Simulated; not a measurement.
# Bi2O9KNb2, r2SCAN: a self-consistent calculation at fixed positions

Program: an electronic-structure code (development build), plane waves with its own PAW datasets. The cell is a known structure type with other elements put in, at an estimated volume. It was generated, and needn't be a real material.

## Input

Lengths are in Å, energies in eV and positions fractional. Keys for the starting density, mixing and convergence are left out.

```yaml
crystal:
  lattice:
    - [-2.755723, 2.761243, 0.0]
    - [2.755723, 0.0, 12.810199]
    - [2.755723, 2.761243, 0.0]
  atoms:
    - { symbol: Bi, position: [0.202, 0.404, 0.798] }
    - { symbol: Bi, position: [0.798, 0.596, 0.202] }
    - { symbol: O, position: [0.25, 0.5, 0.25] }
    - { symbol: O, position: [0.5, 0.0, 0.5] }
    - { symbol: K, position: [0.0, 0.0, 0.0] }
    - { symbol: O, position: [0.088, 0.176, 0.412] }
    - { symbol: O, position: [0.412, 0.824, 0.088] }
    - { symbol: Nb, position: [0.412, 0.824, 0.588] }
    - { symbol: Nb, position: [0.588, 0.176, 0.412] }
    - { symbol: O, position: [0.324, 0.648, 0.676] }
    - { symbol: O, position: [0.676, 0.352, 0.324] }
    - { symbol: O, position: [0.912, 0.824, 0.588] }
    - { symbol: O, position: [0.588, 0.176, 0.912] }
    - { symbol: O, position: [0.75, 0.5, 0.75] }
kpoints:
  mp_grid: { grid: [5, 2, 5], shift: [0.0, 0.5, 0.0] }
magnetization:
  spin_polarized: false
scf:
  occupations: { method: fermi_dirac }
  lower_state_search: "off"
hamiltonian:
  pseudopotentials: { kind: paw }
  xc: r2scan
basis:
  ecutwfc: 500
```

## Result

- Free energy: -40613.3671 eV per cell, -2900.9548 eV per atom (its zero depends on the PAW datasets)
- Energy extrapolated to zero smearing: -40613.2829 eV per cell
- Valence electrons: 119
- k-points at the start of the run: 15
- Spin: not polarised

Electrons near each atom are the smooth valence density's integral over a sphere (radii in Å: Bi 1.40, O 0.95, K 1.40, Nb 1.40). The spheres may overlap, only waves up to 11 Å⁻¹ are summed, and the values aren't ionic charges.

| Atom | Electrons |
|---|---|
| Bi 1 | 12.54 |
| Bi 2 | 12.54 |
| O 3 | 5.68 |
| O 4 | 5.61 |
| K 5 | 7.89 |
| O 6 | 5.80 |
| O 7 | 5.80 |
| Nb 8 | 11.72 |
| Nb 9 | 11.72 |
| O 10 | 5.51 |
| O 11 | 5.51 |
| O 12 | 5.80 |
| O 13 | 5.80 |
| O 14 | 5.68 |

Long-wave Fourier components of the smooth valence density, as its integral over the cell times exp(-iG·r), in electrons:

| h k l | d, Å | Re | Im |
|---|---|---|---|
| 0 1 0 | 12.810 | -6.20 | 0.00 |
| 0 2 0 | 6.405 | 3.93 | 0.00 |
| 0 3 0 | 4.270 | -21.9 | 0.00 |
| 0 0 1 | 3.857 | -11.8 | 0.00 |
| 0 1 1 | 3.857 | -11.8 | 0.00 |
| 1 0 0 | 3.857 | -11.8 | 0.00 |
| 1 -1 0 | 3.857 | -11.8 | 0.00 |
| 0 1 -1 | 3.548 | -2.42 | 0.00 |
| 0 2 1 | 3.548 | -2.42 | 0.00 |
| 1 1 0 | 3.548 | -2.42 | 0.00 |
| 1 -2 0 | 3.548 | -2.42 | 0.00 |
| 0 4 0 | 3.203 | -10.2 | 0.00 |
| 0 2 -1 | 3.104 | 22.6 | 0.00 |
| 0 3 1 | 3.104 | 22.6 | 0.00 |

This state isn't known to be the ground state.
